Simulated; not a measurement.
# Cs4In6, HSE06: a self-consistent calculation at fixed positions

Program: an electronic-structure code (development build), plane waves with its own PAW datasets. The cell is strained, with displaced atoms. It was generated, and needn't be a real material.

## Input

Lengths are in Å, energies in eV and positions fractional. Keys for the starting density, mixing and convergence are left out.

```yaml
crystal:
  lattice:
    - [0.000211, 7.055963, 0.000702]
    - [7.05519, 0.000211, 0.000149]
    - [3.527522, 3.527248, -8.429693]
  atoms:
    - { symbol: Cs, position: [0.259885, 0.746439, 0.48611] }
    - { symbol: In, position: [0.982338, 0.296017, 0.012692] }
    - { symbol: In, position: [0.702864, 0.994754, 0.994073] }
    - { symbol: In, position: [0.01449, 0.694887, 0.991559] }
    - { symbol: In, position: [0.307266, 0.010216, 0.986527] }
    - { symbol: In, position: [0.124378, 0.117357, 0.734238] }
    - { symbol: In, position: [0.861468, 0.853701, 0.28413] }
    - { symbol: Cs, position: [0.380071, 0.40284, 0.230913] }
    - { symbol: Cs, position: [0.61414, 0.62309, 0.784075] }
    - { symbol: Cs, position: [0.761587, 0.251704, 0.491696] }
kpoints:
  mp_grid: { grid: [2, 2, 1], shift: [0, 0, 0] }
magnetization:
  spin_polarized: false
scf:
  occupations: { method: gaussian, width: 0.0239 }
hamiltonian:
  pseudopotentials: { kind: paw }
  xc: hse06
basis:
  ecutwfc: 420
```

## Result

The hybrid ran on the mesh above. Its free energy and density were then corrected to a 3×3×2 mesh, by adding the change that a PBE run showed between the two meshes.

- Free energy: -56314.8771 eV per cell, -5631.4877 eV per atom (its zero depends on the PAW datasets)
- Valence electrons: 114
- k-points at the start of the run: 4
- Spin: not polarised

Electrons near each atom are the smooth valence density's integral over a sphere (radii in Å: Cs 1.40, In 1.40). The spheres may overlap, only waves up to 11 Å⁻¹ are summed, and the values aren't ionic charges.

| Atom | Electrons |
|---|---|
| Cs 1 | 6.69 |
| In 2 | 11.44 |
| In 3 | 11.44 |
| In 4 | 11.45 |
| In 5 | 11.43 |
| In 6 | 11.41 |
| In 7 | 11.36 |
| Cs 8 | 6.69 |
| Cs 9 | 6.69 |
| Cs 10 | 6.69 |

Long-wave Fourier components of the smooth valence density, as its integral over the cell times exp(-iG·r), in electrons:

| h k l | d, Å | Re | Im |
|---|---|---|---|
| 0 0 1 | 8.430 | 31.6 | 0.18 |
| 1 0 0 | 6.509 | 20.8 | 0.96 |
| 1 0 1 | 6.508 | 19.1 | -0.16 |
| 0 1 0 | 6.508 | 20.4 | 1.68 |
| 0 1 1 | 6.508 | 18.7 | 2.76 |
| 1 1 1 | 4.989 | 7.64 | 0.02 |
| 1 -1 0 | 4.989 | 6.58 | 1.26 |
| 1 0 -1 | 4.396 | 1.73 | -0.21 |
| 0 1 -1 | 4.396 | 3.31 | -4.30 |
| 0 1 2 | 4.396 | -1.63 | 1.49 |
| 1 0 2 | 4.396 | 2.22 | 0.01 |
| 1 1 0 | 4.294 | -1.74 | -0.79 |
| 1 -1 -1 | 4.294 | -6.96 | -0.81 |
| 1 1 2 | 4.293 | -5.75 | -0.13 |

This state isn't known to be the ground state.
